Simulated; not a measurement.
# KYbS2, PBE +U: a self-consistent calculation at fixed positions

Program: an electronic-structure code (development build), plane waves with its own PAW datasets. The cell is strained, with displaced atoms. It was generated, and needn't be a real material.

## Input

Lengths are in Å, energies in eV and positions fractional. Keys for the starting density, mixing and convergence are left out.

```yaml
crystal:
  lattice:
    - [3.936315, 0.000894, 0.001959]
    - [-1.967383, 3.413045, -0.001533]
    - [0.003079, -2.276832, 7.232755]
  atoms:
    - { symbol: K, position: [0.94175, 0.941061, 0.009934] }
    - { symbol: Yb, position: [0.469879, 0.012897, 0.512031] }
    - { symbol: S, position: [0.167431, 0.460263, 0.703511] }
    - { symbol: S, position: [0.768841, 0.604747, 0.293916] }
kpoints:
  mp_grid: { grid: [5, 6, 3], shift: [0.5, 0.0, 0.0] }
magnetization:
  spin_polarized: true
scf:
  occupations: { method: fermi_dirac, width: 0.0177 }
hamiltonian:
  pseudopotentials: { kind: paw }
  xc: pbe
  hubbard:
    projectors: all-electron-atomic
    sites: [{ species: Yb, l: f, u_eff: 4.02 }]
basis:
  ecutwfc: 420
```

## Result

- Free energy: -17142.3867 eV per cell, -4285.5967 eV per atom (its zero depends on the PAW datasets)
- Energy extrapolated to zero smearing: -17142.3848 eV per cell
- Valence electrons: 45
- k-points at the start of the run: 46
- Spin: collinear
- Total spin moment of the cell: about 1.0 μB

Electrons near each atom are the smooth valence density's integral over a sphere (radii in Å: K 1.40, Yb 1.40, S 1.32). The spheres may overlap, only waves up to 11 Å⁻¹ are summed, and the values aren't ionic charges. The spin moments are the program's own, from other spheres that don't overlap.

| Atom | Electrons | Spin moment, μB |
|---|---|---|
| K 1 | 7.91 | 0.00 |
| Yb 2 | 21.98 | 0.76 |
| S 3 | 5.44 | 0.06 |
| S 4 | 5.40 | 0.09 |

Eigenvalues of the Hubbard occupation matrices (spin up; spin down):

- Yb 2 4f: 1.00 1.00 1.00 1.00 1.00 1.00 1.00; 0.27 1.00 1.00 1.00 1.00 1.00 1.00

Long-wave Fourier components of the smooth valence density, as its integral over the cell times exp(-iG·r), in electrons:

| h k l | d, Å | Re | Im |
|---|---|---|---|
| 0 0 1 | 7.232 | -17.1 | 1.13 |
| 0 0 2 | 3.616 | 17.6 | -3.53 |
| 0 1 -1 | 3.372 | -13.4 | 2.67 |
| 1 0 0 | 3.370 | -9.81 | -0.86 |
| 1 -1 0 | 3.368 | -10.3 | -4.30 |
| 0 1 0 | 3.256 | 16.7 | 1.72 |
| 1 -1 1 | 3.253 | 16.6 | 0.49 |
| 1 0 -1 | 3.253 | 15.4 | 5.55 |
| 0 1 -2 | 2.889 | 25.1 | 2.32 |
| 1 0 1 | 2.888 | 24.5 | 4.14 |
| 1 -1 -1 | 2.885 | 24.1 | 7.46 |
| 0 1 1 | 2.683 | -7.84 | 3.17 |
| 1 -1 2 | 2.682 | -8.94 | -1.62 |
| 1 0 -2 | 2.681 | -9.27 | -2.75 |

This state isn't known to be the ground state.
